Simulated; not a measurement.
# Sr3As3Na3, PBE: a self-consistent calculation at fixed positions

Program: an electronic-structure code (development build), plane waves with its own PAW datasets. The cell is strained, with displaced atoms. It was generated, and needn't be a real material.

## Input

Lengths are in Å, energies in eV and positions fractional. Keys for the starting density, mixing and convergence are left out.

```yaml
crystal:
  lattice:
    - [3.943989, 6.776101, 0.007197]
    - [-3.924868, 6.765062, 0.008182]
    - [-0.000577, 0.0052, 4.528595]
  atoms:
    - { symbol: Sr, position: [0.560226, 0.43867, 0.469787] }
    - { symbol: Sr, position: [0.426509, 0.982778, 0.500656] }
    - { symbol: Sr, position: [0.97334, 0.603243, 0.560659] }
    - { symbol: As, position: [0.0172, 0.986315, 0.47267] }
    - { symbol: As, position: [0.358272, 0.29685, 0.056009] }
    - { symbol: As, position: [0.674293, 0.634658, 0.978387] }
    - { symbol: Na, position: [0.2368, 0.751935, 0.013223] }
    - { symbol: Na, position: [0.790214, 0.971986, 0.006297] }
    - { symbol: Na, position: [0.022572, 0.248304, 0.978115] }
kpoints:
  mp_grid: { grid: [3, 3, 4], shift: [0.5, 0.5, 0.0] }
magnetization:
  spin_polarized: false
scf:
  occupations: { method: fermi_dirac, width: 0.0688 }
  lower_state_search: "off"
hamiltonian:
  pseudopotentials: { kind: paw }
  xc: pbe
basis:
  ecutwfc: 420
```

## Result

- Free energy: -29667.3429 eV per cell, -3296.3714 eV per atom (its zero depends on the PAW datasets)
- Energy extrapolated to zero smearing: -29667.3429 eV per cell
- Valence electrons: 102
- k-points at the start of the run: 19
- Spin: not polarised

Electrons near each atom are the smooth valence density's integral over a sphere (radii in Å: Sr 1.40, As 1.40, Na 1.40). The spheres may overlap, only waves up to 11 Å⁻¹ are summed, and the values aren't ionic charges.

| Atom | Electrons |
|---|---|
| Sr 1 | 8.05 |
| Sr 2 | 8.05 |
| Sr 3 | 8.05 |
| As 4 | 14.04 |
| As 5 | 14.05 |
| As 6 | 14.12 |
| Na 7 | 8.40 |
| Na 8 | 8.37 |
| Na 9 | 8.37 |

Long-wave Fourier components of the smooth valence density, as the integral over the cell of the density times exp(-iG·r), in electrons:

| h k l | d, Å | Re | Im |
|---|---|---|---|
| 1 0 0 | 6.812 | 2.73 | -0.64 |
| 0 1 0 | 6.795 | 2.94 | 2.46 |
| 1 1 0 | 6.771 | 2.88 | -1.69 |
| 0 0 1 | 4.529 | 15.2 | -3.44 |
| 1 -1 0 | 3.934 | 25.7 | -7.21 |
| 2 1 0 | 3.920 | 19.4 | -3.97 |
| 1 2 0 | 3.910 | 18.2 | 12.3 |
| 1 0 1 | 3.773 | -13.7 | 5.23 |
| 0 1 1 | 3.771 | -16.1 | -6.07 |
| 1 0 -1 | 3.770 | -3.92 | -2.40 |
| 1 1 1 | 3.768 | -5.86 | -4.36 |
| 0 1 -1 | 3.766 | -6.17 | -0.44 |
| 1 1 -1 | 3.760 | -16.0 | 3.81 |
| 2 0 0 | 3.406 | 7.83 | 2.02 |

This state isn't known to be the ground state.
